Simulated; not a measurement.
# O4Bi2K2, Hartree-Fock: a self-consistent calculation at fixed positions

Program: an electronic-structure code (development build), plane waves with its own PAW datasets. The cell is strained, with displaced atoms. It was generated, and needn't be a real material.

## Input

Lengths are in Å, energies in eV and positions fractional. Keys for the starting density, mixing and convergence are left out.

```yaml
crystal:
  lattice:
    - [3.92155, 3.722396, -0.153378]
    - [4.004017, -3.804112, -0.010552]
    - [3.562928, 0.052896, -4.966771]
  atoms:
    - { symbol: O, position: [0.523731, 0.953099, 0.750007] }
    - { symbol: O, position: [0.072353, 0.455366, 0.797144] }
    - { symbol: O, position: [0.50321, 0.150606, 0.27275] }
    - { symbol: O, position: [0.88579, 0.481868, 0.248124] }
    - { symbol: Bi, position: [0.081316, 0.796112, 0.775798] }
    - { symbol: Bi, position: [0.855686, 0.164787, 0.234027] }
    - { symbol: K, position: [0.601826, 0.404489, 0.72124] }
    - { symbol: K, position: [0.451389, 0.612701, 0.239029] }
kpoints:
  mp_grid: { grid: [2, 2, 2], shift: [0, 0, 0] }
magnetization:
  spin_polarized: false
scf:
  occupations: { method: gaussian, width: 0.0145 }
hamiltonian:
  pseudopotentials: { kind: paw }
  xc: hf
basis:
  ecutwfc: 420
```

## Result

The hybrid ran on the mesh above. Its free energy and density were then corrected to a 4×4×4 mesh, by adding the change that a PBE run showed between the two meshes.

- Free energy: -29796.5823 eV per cell, -3724.5728 eV per atom (its zero depends on the PAW datasets)
- Valence electrons: 72
- k-points at the start of the run: 8
- Spin: not polarised

Electrons near each atom are the smooth valence density's integral over a sphere (radii in Å: O 0.95, Bi 1.40, K 1.40). The spheres may overlap, only waves up to 11 Å⁻¹ are summed, and the values aren't ionic charges.

| Atom | Electrons |
|---|---|
| O 1 | 5.65 |
| O 2 | 5.97 |
| O 3 | 5.93 |
| O 4 | 6.00 |
| Bi 5 | 12.89 |
| Bi 6 | 13.67 |
| K 7 | 7.93 |
| K 8 | 7.94 |

Long-wave Fourier components of the smooth valence density, as the integral over the cell of the density times exp(-iG·r), in electrons:

| h k l | d, Å | Re | Im |
|---|---|---|---|
| 0 1 0 | 4.945 | -4.05 | -3.56 |
| 0 0 1 | 4.889 | 3.07 | -0.47 |
| 1 0 0 | 4.757 | 2.34 | 7.48 |
| 1 0 1 | 4.700 | 17.9 | 2.56 |
| 0 1 1 | 4.659 | -16.9 | 1.70 |
| 1 1 1 | 3.956 | -9.48 | -5.70 |
| 1 -1 0 | 3.761 | -16.1 | -2.42 |
| 1 1 0 | 3.170 | 8.72 | 2.89 |
| 1 -1 1 | 3.037 | 11.2 | 1.21 |
| 1 1 2 | 2.988 | -12.1 | -7.63 |
| 1 -1 -1 | 2.928 | -13.4 | 2.85 |
| 0 1 -1 | 2.894 | 11.6 | 1.39 |
| 1 0 -1 | 2.808 | -5.54 | -4.17 |
| 1 0 2 | 2.773 | 3.48 | -1.61 |

This state isn't known to be the ground state.
